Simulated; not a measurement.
# Ni2O4H4, r2SCAN: a self-consistent calculation at fixed positions

Program: an electronic-structure code (development build), plane waves with its own PAW datasets. The cell is a known structure type with other elements put in, at an estimated volume. It was generated, and needn't be a real material.

## Input

Lengths are in Å, energies in eV and positions fractional. Keys for the starting density, mixing and convergence are left out.

```yaml
crystal:
  lattice:
    - [1.50075436, 2.59939343, 0.0]
    - [-6.00303732, 0.0, 0.0]
    - [0.0, 0.0, 4.5456509]
  atoms:
    - { symbol: Ni, position: [0.0, 0.0, 0.0] }
    - { symbol: Ni, position: [0.0, 0.5, 0.0] }
    - { symbol: O, position: [0.66667, 0.16667, 0.2203] }
    - { symbol: O, position: [0.66667, 0.66667, 0.2203] }
    - { symbol: O, position: [0.33333, 0.33333, 0.7797] }
    - { symbol: O, position: [0.33333, 0.83333, 0.7797] }
    - { symbol: H, position: [0.66667, 0.16667, 0.413] }
    - { symbol: H, position: [0.66667, 0.66667, 0.413] }
    - { symbol: H, position: [0.33333, 0.33333, 0.587] }
    - { symbol: H, position: [0.33333, 0.83333, 0.587] }
kpoints:
  mp_grid: { grid: [7, 4, 4], shift: [0.5, 0.5, 0.0] }
magnetization:
  spin_polarized: true
scf:
  occupations: { method: fermi_dirac }
hamiltonian:
  pseudopotentials: { kind: paw }
  xc: r2scan
basis:
  ecutwfc: 500
```

## Result

- Free energy: -14028.0802 eV per cell, -1402.8080 eV per atom (its zero depends on the PAW datasets)
- Energy extrapolated to zero smearing: -14028.0802 eV per cell
- Valence electrons: 64
- k-points at the start of the run: 56
- Spin: collinear
- Total spin moment of the cell: about 4.0 μB

Electrons near each atom are the smooth valence density's integral over a sphere (radii in Å: Ni 1.38, O 0.95, H 0.66). The spheres may overlap, only waves up to 11 Å⁻¹ are summed, and the values aren't ionic charges. The spin moments are the program's own, from other spheres that don't overlap.

| Atom | Electrons | Spin moment, μB |
|---|---|---|
| Ni 1 | 18.00 | 1.66 |
| Ni 2 | 18.00 | 1.66 |
| O 3 | 6.04 | 0.05 |
| O 4 | 6.04 | 0.05 |
| O 5 | 6.04 | 0.05 |
| O 6 | 6.04 | 0.05 |
| H 7 | 1.33 | 0.00 |
| H 8 | 1.33 | 0.00 |
| H 9 | 1.33 | 0.00 |
| H 10 | 1.33 | 0.00 |

Long-wave Fourier components of the smooth valence density, as its integral over the cell times exp(-iG·r), in electrons:

| h k l | d, Å | Re | Im |
|---|---|---|---|
| 0 0 1 | 4.546 | 32.8 | 0.00 |
| 0 2 0 | 2.599 | 16.1 | 0.00 |
| 1 0 0 | 2.599 | 16.1 | 0.00 |
| 1 -2 0 | 2.599 | 16.1 | 0.00 |
| 0 0 2 | 2.273 | 10.0 | 0.00 |
| 0 2 1 | 2.256 | 9.48 | 0.00 |
| 0 2 -1 | 2.256 | 35.3 | 0.00 |
| 1 0 1 | 2.256 | 35.3 | 0.00 |
| 1 0 -1 | 2.256 | 9.48 | 0.00 |
| 1 -2 1 | 2.256 | 9.48 | 0.00 |
| 1 -2 -1 | 2.256 | 35.3 | 0.00 |
| 0 2 2 | 1.711 | 20.5 | 0.00 |
| 0 2 -2 | 1.711 | 24.6 | 0.00 |
| 1 0 2 | 1.711 | 24.6 | 0.00 |

This state isn't known to be the ground state.
